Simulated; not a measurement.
# SnCl2N2H4, PBE: a self-consistent calculation at fixed positions

Program: an electronic-structure code (development build), plane waves with its own PAW datasets. The cell is a known structure type with other elements put in, then strained and with its atoms displaced. It was generated, and needn't be a real material.

## Input

Lengths are in Å, energies in eV and positions fractional. Keys for the starting density, mixing and convergence are left out.

```yaml
crystal:
  lattice:
    - [0.066573, 3.747154, 0.014525]
    - [5.984662, -1.764015, 0.062573]
    - [1.47321, 0.006279, -5.354758]
  atoms:
    - { symbol: Sn, position: [0.99217, 0.003902, 0.002126] }
    - { symbol: Cl, position: [0.883838, 0.757297, 0.748785] }
    - { symbol: Cl, position: [0.066581, 0.236123, 0.238284] }
    - { symbol: "N", position: [0.635019, 0.195658, 0.772005] }
    - { symbol: "N", position: [0.373616, 0.771032, 0.245507] }
    - { symbol: H, position: [0.581746, 0.195097, 0.564802] }
    - { symbol: H, position: [0.372074, 0.782577, 0.468686] }
    - { symbol: H, position: [0.70244, 0.406638, 0.770345] }
    - { symbol: H, position: [0.297129, 0.604745, 0.237928] }
kpoints:
  mp_grid: { grid: [5, 3, 4], shift: [0.0, 0.5, 0.5] }
magnetization:
  spin_polarized: false
scf:
  occupations: { method: fermi_dirac }
  lower_state_search: "off"
hamiltonian:
  pseudopotentials: { kind: paw }
  xc: pbe
basis:
  ecutwfc: 420
```

## Result

- Free energy: -9015.8706 eV per cell, -1001.7634 eV per atom (its zero depends on the PAW datasets)
- Energy extrapolated to zero smearing: -9015.8705 eV per cell
- Valence electrons: 42
- k-points at the start of the run: 30
- Spin: not polarised

Electrons near each atom are the smooth valence density's integral over a sphere (radii in Å: Sn 1.40, Cl 1.28, N 1.02, H 0.66). The spheres may overlap, only waves up to 11 Å⁻¹ are summed, and the values aren't ionic charges.

| Atom | Electrons |
|---|---|
| Sn 1 | 12.38 |
| Cl 2 | 6.30 |
| Cl 3 | 6.38 |
| N 4 | 4.88 |
| N 5 | 4.97 |
| H 6 | 0.72 |
| H 7 | 0.63 |
| H 8 | 0.63 |
| H 9 | 0.97 |

Long-wave Fourier components of the smooth valence density, as its integral over the cell times exp(-iG·r), in electrons:

| h k l | d, Å | Re | Im |
|---|---|---|---|
| 0 1 0 | 5.818 | 13.7 | 0.10 |
| 0 0 1 | 5.371 | 11.1 | -0.05 |
| 0 1 1 | 4.567 | 9.47 | -0.68 |
| 1 0 0 | 3.604 | 9.76 | 1.57 |
| 1 -1 0 | 3.528 | 6.07 | 2.15 |
| 0 1 -1 | 3.525 | 8.78 | -1.54 |
| 1 0 1 | 3.097 | -1.42 | 0.06 |
| 1 -1 -1 | 3.069 | -1.81 | 0.52 |
| 0 2 0 | 2.909 | -5.26 | -2.06 |
| 1 0 -1 | 2.898 | 18.0 | 1.29 |
| 0 2 1 | 2.883 | 9.16 | -0.03 |
| 1 -1 1 | 2.841 | 17.5 | 0.83 |
| 1 1 0 | 2.745 | 9.24 | -0.03 |
| 0 1 2 | 2.715 | 6.57 | -0.53 |

This state isn't known to be the ground state.
